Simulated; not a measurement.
# V2F6K2, r2SCAN: a self-consistent calculation at fixed positions

Program: an electronic-structure code (development build), plane waves with its own PAW datasets. The cell is a known structure type with other elements put in, at an estimated volume. It was generated, and needn't be a real material.

## Input

Lengths are in Å, energies in eV and positions fractional. Keys for the starting density, mixing and convergence are left out.

```yaml
crystal:
  lattice:
    - [0.0, 4.21563274, 4.21563274]
    - [4.21563274, 0.0, 4.21563274]
    - [4.21563274, 4.21563274, 0.0]
  atoms:
    - { symbol: V, position: [0.0, 0.0, 0.0], spin: 3.0 }
    - { symbol: V, position: [0.5, 0.5, 0.5], spin: -3.0 }
    - { symbol: F, position: [0.75, 0.25, 0.25] }
    - { symbol: F, position: [0.25, 0.75, 0.75] }
    - { symbol: F, position: [0.25, 0.75, 0.25] }
    - { symbol: F, position: [0.75, 0.25, 0.75] }
    - { symbol: F, position: [0.25, 0.25, 0.75] }
    - { symbol: F, position: [0.75, 0.75, 0.25] }
    - { symbol: K, position: [0.25, 0.25, 0.25] }
    - { symbol: K, position: [0.75, 0.75, 0.75] }
kpoints:
  mp_grid: { grid: [4, 4, 4], shift: [0.0, 0.0, 0.0] }
magnetization:
  spin_polarized: true
scf:
  occupations: { method: fermi_dirac }
hamiltonian:
  pseudopotentials: { kind: paw }
  xc: r2scan
basis:
  ecutwfc: 500
```

## Result

- Free energy: -13791.0552 eV per cell, -1379.1055 eV per atom (its zero depends on the PAW datasets)
- Energy extrapolated to zero smearing: -13791.0552 eV per cell
- Valence electrons: 86
- k-points at the start of the run: 8
- Spin: collinear
- Total spin moment of the cell: about 0.0 μB

Electrons near each atom are the smooth valence density's integral over a sphere (radii in Å: V 1.40, F 0.96, K 1.40). The spheres may overlap, only waves up to 11 Å⁻¹ are summed, and the values aren't ionic charges. The spin moments are the program's own, from other spheres that don't overlap.

| Atom | Electrons | Spin moment, μB |
|---|---|---|
| V 1 | 12.13 | 2.29 |
| V 2 | 12.13 | -2.29 |
| F 3 | 6.75 | 0.00 |
| F 4 | 6.75 | 0.00 |
| F 5 | 6.75 | 0.00 |
| F 6 | 6.75 | 0.00 |
| F 7 | 6.75 | 0.00 |
| F 8 | 6.75 | 0.00 |
| K 9 | 7.80 | 0.00 |
| K 10 | 7.80 | 0.00 |

Long-wave Fourier components of the smooth valence density, as its integral over the cell times exp(-iG·r), in electrons:

| h k l | d, Å | Re | Im |
|---|---|---|---|
| 0 1 1 | 4.216 | 19.8 | 0.00 |
| 1 0 1 | 4.216 | 19.8 | 0.00 |
| 1 1 0 | 4.216 | 19.8 | 0.00 |
| 0 1 -1 | 2.981 | 15.7 | 0.00 |
| 1 0 -1 | 2.981 | 15.7 | 0.00 |
| 1 1 2 | 2.981 | 15.7 | 0.00 |
| 1 2 1 | 2.981 | 15.7 | 0.00 |
| 1 -1 0 | 2.981 | 15.7 | 0.00 |
| 2 1 1 | 2.981 | 15.7 | 0.00 |
| 0 0 2 | 2.434 | -22.6 | 0.00 |
| 0 2 0 | 2.434 | -22.6 | 0.00 |
| 2 0 0 | 2.434 | -22.6 | 0.00 |
| 2 2 2 | 2.434 | -22.6 | 0.00 |
| 0 2 2 | 2.108 | 44.3 | 0.00 |

This state isn't known to be the ground state.
